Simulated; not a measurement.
# NpO2, PBE +U with spin-orbit coupling: a self-consistent calculation at fixed positions

Program: an electronic-structure code (development build), plane waves with its own PAW datasets. The cell is a known structure type with other elements put in, at an estimated volume, with no exact symmetry. It was generated, and needn't be a real material.

## Input

Lengths are in Å, energies in eV and positions fractional. Keys for the starting density, mixing and convergence are left out.

```yaml
crystal:
  lattice:
    - [0.0, 2.72137278, 2.72137278]
    - [2.72137278, 0.0, 2.72137278]
    - [2.72137278, 2.72137278, 0.0]
  atoms:
    - { symbol: Np, position: [0.971525075, 0.02141028, 0.003381494] }
    - { symbol: O, position: [0.21496669, 0.240538386, 0.260201195] }
    - { symbol: O, position: [0.767568926, 0.748677916, 0.743831741] }
kpoints:
  mp_grid: { grid: [6, 6, 6], shift: [0.0, 0.0, 0.0] }
magnetization:
  noncollinear: true
  spin_orbit: true
scf:
  occupations: { method: fermi_dirac }
hamiltonian:
  pseudopotentials: { kind: paw_fr }
  xc: pbe
  hubbard:
    projectors: all-electron-ortho-atomic
    sites: [{ species: Np, l: f, u: 5.34, j: 0.55 }]
basis:
  ecutwfc: 420
```

## Result

- Free energy: -15792.2245 eV per cell, -5264.0748 eV per atom (its zero depends on the PAW datasets)
- Energy extrapolated to zero smearing: -15792.1823 eV per cell
- Valence electrons: 27
- k-points at the start of the run: 112
- Spin: spinor wavefunctions, with every site's spin moment under 0.01 μB

Electrons near each atom are the smooth valence density's integral over a sphere (radii in Å: Np 1.40, O 0.95). The spheres may overlap, only waves up to 11 Å⁻¹ are summed, and the values aren't ionic charges.

| Atom | Electrons |
|---|---|
| Np 1 | 12.05 |
| O 2 | 5.75 |
| O 3 | 5.75 |

Eigenvalues of the Hubbard occupation matrices (spin and orbital together):

- Np 1 5f: 0.03 0.03 0.03 0.03 0.03 0.03 0.03 0.03 0.13 0.13 0.62 0.62 0.98 0.98

Long-wave Fourier components of the smooth valence density, as the integral over the cell of the density times exp(-iG·r), in electrons:

| h k l | d, Å | Re | Im |
|---|---|---|---|
| 0 0 1 | 3.142 | 6.46 | -0.14 |
| 0 1 0 | 3.142 | 7.12 | -0.91 |
| 1 0 0 | 3.142 | 8.36 | 1.31 |
| 1 1 1 | 3.142 | 5.64 | 0.07 |
| 0 1 1 | 2.721 | -2.95 | -1.06 |
| 1 0 1 | 2.721 | -2.89 | 0.53 |
| 1 1 0 | 2.721 | -2.71 | -0.49 |
| 0 1 -1 | 1.924 | 8.29 | -0.02 |
| 1 0 -1 | 1.924 | 8.11 | 0.89 |
| 1 1 2 | 1.924 | 8.31 | 0.37 |
| 1 -1 0 | 1.924 | 8.12 | 0.90 |
| 1 2 1 | 1.924 | 8.21 | 0.34 |
| 2 1 1 | 1.924 | 7.95 | 1.23 |
| 0 1 2 | 1.641 | 1.73 | -0.24 |

A later search on this cell and these settings reached a state 867 meV per atom lower, so the state above isn't the ground state. An open f shell has many self-consistent states, and a run often ends in a higher one.
